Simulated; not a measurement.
# Cd4In8S16As, r2SCAN: a self-consistent calculation at fixed positions

Program: an electronic-structure code (development build), plane waves with its own PAW datasets. The cell is a crystal's, with a point defect. It was generated, and needn't be a real material.

## Input

Lengths are in Å, energies in eV and positions fractional. Keys for the starting density, mixing and convergence are left out.

```yaml
crystal:
  lattice:
    - [-5.287339, 10.875942, 5.513459]
    - [5.399634, 0.121831, 5.382094]
    - [5.500877, 5.534446, 0.020588]
  atoms:
    - { symbol: Cd, position: [0.999679, 0.994073, 0.991546] }
    - { symbol: Cd, position: [0.488606, 0.474493, 0.0267] }
    - { symbol: Cd, position: [0.132447, 0.356189, 0.267823] }
    - { symbol: Cd, position: [0.622997, 0.887695, 0.239523] }
    - { symbol: In, position: [0.314214, 0.935128, 0.617388] }
    - { symbol: In, position: [0.804704, 0.453376, 0.625499] }
    - { symbol: In, position: [0.065029, 0.674224, 0.611238] }
    - { symbol: In, position: [0.55966, 0.172991, 0.643123] }
    - { symbol: In, position: [0.318134, 0.948857, 0.098487] }
    - { symbol: In, position: [0.797431, 0.434836, 0.159002] }
    - { symbol: In, position: [0.314503, 0.422369, 0.622175] }
    - { symbol: In, position: [0.812002, 0.946287, 0.64108] }
    - { symbol: S, position: [0.197771, 0.576725, 0.37271] }
    - { symbol: S, position: [0.673093, 0.058086, 0.419529] }
    - { symbol: S, position: [0.200449, 0.073026, 0.872974] }
    - { symbol: S, position: [0.716954, 0.578129, 0.844901] }
    - { symbol: S, position: [0.188847, 0.573039, 0.835789] }
    - { symbol: S, position: [0.686219, 0.070539, 0.837136] }
    - { symbol: S, position: [0.433006, 0.85164, 0.866627] }
    - { symbol: S, position: [0.907644, 0.317697, 0.878769] }
    - { symbol: S, position: [0.423718, 0.798096, 0.390745] }
    - { symbol: S, position: [0.925612, 0.30194, 0.40103] }
    - { symbol: S, position: [0.427232, 0.277792, 0.886176] }
    - { symbol: S, position: [0.929986, 0.77888, 0.866387] }
    - { symbol: S, position: [0.192202, 0.022336, 0.398643] }
    - { symbol: S, position: [0.68416, 0.519699, 0.400643] }
    - { symbol: S, position: [0.427793, 0.314334, 0.404001] }
    - { symbol: S, position: [0.928207, 0.819811, 0.413926] }
    - { symbol: As, position: [0.029843, 0.273685, 0.649504] }
kpoints:
  mp_grid: { grid: [2, 3, 3], shift: [0.0, 0.0, 0.5] }
magnetization:
  spin_polarized: false
scf:
  occupations: { method: gaussian, width: 0.0165 }
  lower_state_search: "off"
hamiltonian:
  pseudopotentials: { kind: paw }
  xc: r2scan
total_charge: -1
basis:
  ecutwfc: 500
```

## Result

- Free energy: -97330.1004 eV per cell, -3356.2104 eV per atom (its zero depends on the PAW datasets)
- Energy extrapolated to zero smearing: -97330.0992 eV per cell
- Valence electrons: 296
- k-points at the start of the run: 10
- Spin: not polarised

Electrons near each atom are the smooth valence density's integral over a sphere (radii in Å: Cd 1.40, In 1.40, S 1.32, As 1.40). The spheres may overlap, only waves up to 11 Å⁻¹ are summed, and the values aren't ionic charges.

| Atom | Electrons |
|---|---|
| Cd 1 | 18.92 |
| Cd 2 | 18.69 |
| Cd 3 | 18.82 |
| Cd 4 | 18.70 |
| In 5 | 11.38 |
| In 6 | 11.54 |
| In 7 | 11.42 |
| In 8 | 11.61 |
| In 9 | 11.62 |
| In 10 | 11.50 |
| In 11 | 11.52 |
| In 12 | 11.56 |
| S 13 | 5.46 |
| S 14 | 5.42 |
| S 15 | 5.46 |
| S 16 | 5.47 |
| S 17 | 5.36 |
| S 18 | 5.51 |
| S 19 | 5.50 |
| S 20 | 5.57 |
| S 21 | 5.41 |
| S 22 | 5.40 |
| S 23 | 5.50 |
| S 24 | 5.41 |
| S 25 | 5.46 |
| S 26 | 5.49 |
| S 27 | 5.51 |
| S 28 | 5.39 |
| As 29 | 14.54 |

Long-wave Fourier components of the smooth valence density, as its integral over the cell times exp(-iG·r), in electrons:

| h k l | d, Å | Re | Im |
|---|---|---|---|
| 1 0 0 | 12.513 | 10.1 | -4.04 |
| 1 0 1 | 6.597 | -11.6 | 15.7 |
| 0 1 1 | 6.585 | 15.8 | 11.4 |
| 0 1 0 | 6.465 | 2.89 | -19.2 |
| 1 1 1 | 6.342 | 11.4 | 3.43 |
| 0 0 1 | 6.311 | -11.4 | 12.0 |
| 2 0 0 | 6.257 | 8.35 | -2.26 |
| 1 -1 0 | 6.156 | 1.88 | 9.60 |
| 2 0 1 | 5.454 | -3.64 | 15.2 |
| 1 -1 -1 | 5.420 | 10.7 | -7.92 |
| 1 1 0 | 5.404 | -7.82 | -7.46 |
| 2 1 1 | 5.036 | 13.2 | -0.78 |
| 1 0 -1 | 4.999 | -10.4 | -12.6 |
| 2 -1 0 | 4.902 | 9.47 | 8.85 |

This state isn't known to be the ground state.
